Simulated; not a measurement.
# Sr4F8, r2SCAN: a self-consistent calculation at fixed positions

Program: an electronic-structure code (development build), plane waves with its own PAW datasets. The cell is strained, with displaced atoms. It was generated, and needn't be a real material.

## Input

Lengths are in Å, energies in eV and positions fractional. Keys for the starting density, mixing and convergence are left out.

```yaml
crystal:
  lattice:
    - [-2.88205, 0.022902, 2.85166]
    - [2.925148, -5.772347, 2.848954]
    - [2.968738, 5.861742, 2.984152]
  atoms:
    - { symbol: Sr, position: [0.010649, 0.00589, 0.993583] }
    - { symbol: Sr, position: [0.960557, 0.52426, 0.502696] }
    - { symbol: Sr, position: [0.546553, 0.019697, 0.502195] }
    - { symbol: Sr, position: [0.53877, 0.497419, 0.980535] }
    - { symbol: F, position: [0.009543, 0.128488, 0.387334] }
    - { symbol: F, position: [0.968526, 0.645645, 0.866654] }
    - { symbol: F, position: [0.463171, 0.124537, 0.865668] }
    - { symbol: F, position: [0.482494, 0.632943, 0.3889] }
    - { symbol: F, position: [0.97595, 0.387435, 0.14758] }
    - { symbol: F, position: [0.994679, 0.890299, 0.629169] }
    - { symbol: F, position: [0.521027, 0.376668, 0.630755] }
    - { symbol: F, position: [0.511895, 0.893079, 0.14776] }
kpoints:
  mp_grid: { grid: [5, 3, 3], shift: [0.0, 0.5, 0.5] }
magnetization:
  spin_polarized: false
scf:
  occupations: { method: fermi_dirac }
  lower_state_search: "off"
hamiltonian:
  pseudopotentials: { kind: paw }
  xc: r2scan
basis:
  ecutwfc: 500
```

## Result

- Free energy: -20725.3728 eV per cell, -1727.1144 eV per atom (its zero depends on the PAW datasets)
- Energy extrapolated to zero smearing: -20725.3728 eV per cell
- Valence electrons: 96
- k-points at the start of the run: 23
- Spin: not polarised

Electrons near each atom are the smooth valence density's integral over a sphere (radii in Å: Sr 1.40, F 0.96). The spheres may overlap, only waves up to 11 Å⁻¹ are summed, and the values aren't ionic charges.

| Atom | Electrons |
|---|---|
| Sr 1 | 8.05 |
| Sr 2 | 8.09 |
| Sr 3 | 8.13 |
| Sr 4 | 8.05 |
| F 5 | 6.76 |
| F 6 | 6.77 |
| F 7 | 6.76 |
| F 8 | 6.75 |
| F 9 | 6.75 |
| F 10 | 6.77 |
| F 11 | 6.77 |
| F 12 | 6.74 |

Long-wave Fourier components of the smooth valence density, as the integral over the cell of the density times exp(-iG·r), in electrons:

| h k l | d, Å | Re | Im |
|---|---|---|---|
| 0 0 1 | 6.822 | -2.66 | 1.88 |
| 0 1 0 | 6.683 | 1.46 | -0.09 |
| 0 1 -1 | 5.816 | 0.31 | -0.07 |
| 0 1 1 | 4.145 | -0.01 | -0.15 |
| 1 0 0 | 4.054 | 0.30 | 5.58 |
| 0 1 -2 | 3.542 | 1.14 | 0.72 |
| 1 -1 0 | 3.490 | 1.37 | -5.45 |
| 1 0 -1 | 3.488 | 0.43 | -0.76 |
| 0 2 -1 | 3.483 | -1.38 | 3.36 |
| 1 0 1 | 3.482 | -0.26 | -1.61 |
| 1 1 0 | 3.443 | -0.54 | -1.91 |
| 0 0 2 | 3.411 | 17.9 | 1.62 |
| 1 -1 1 | 3.344 | 24.7 | 0.92 |
| 0 2 0 | 3.341 | 21.9 | -3.20 |

This state isn't known to be the ground state.
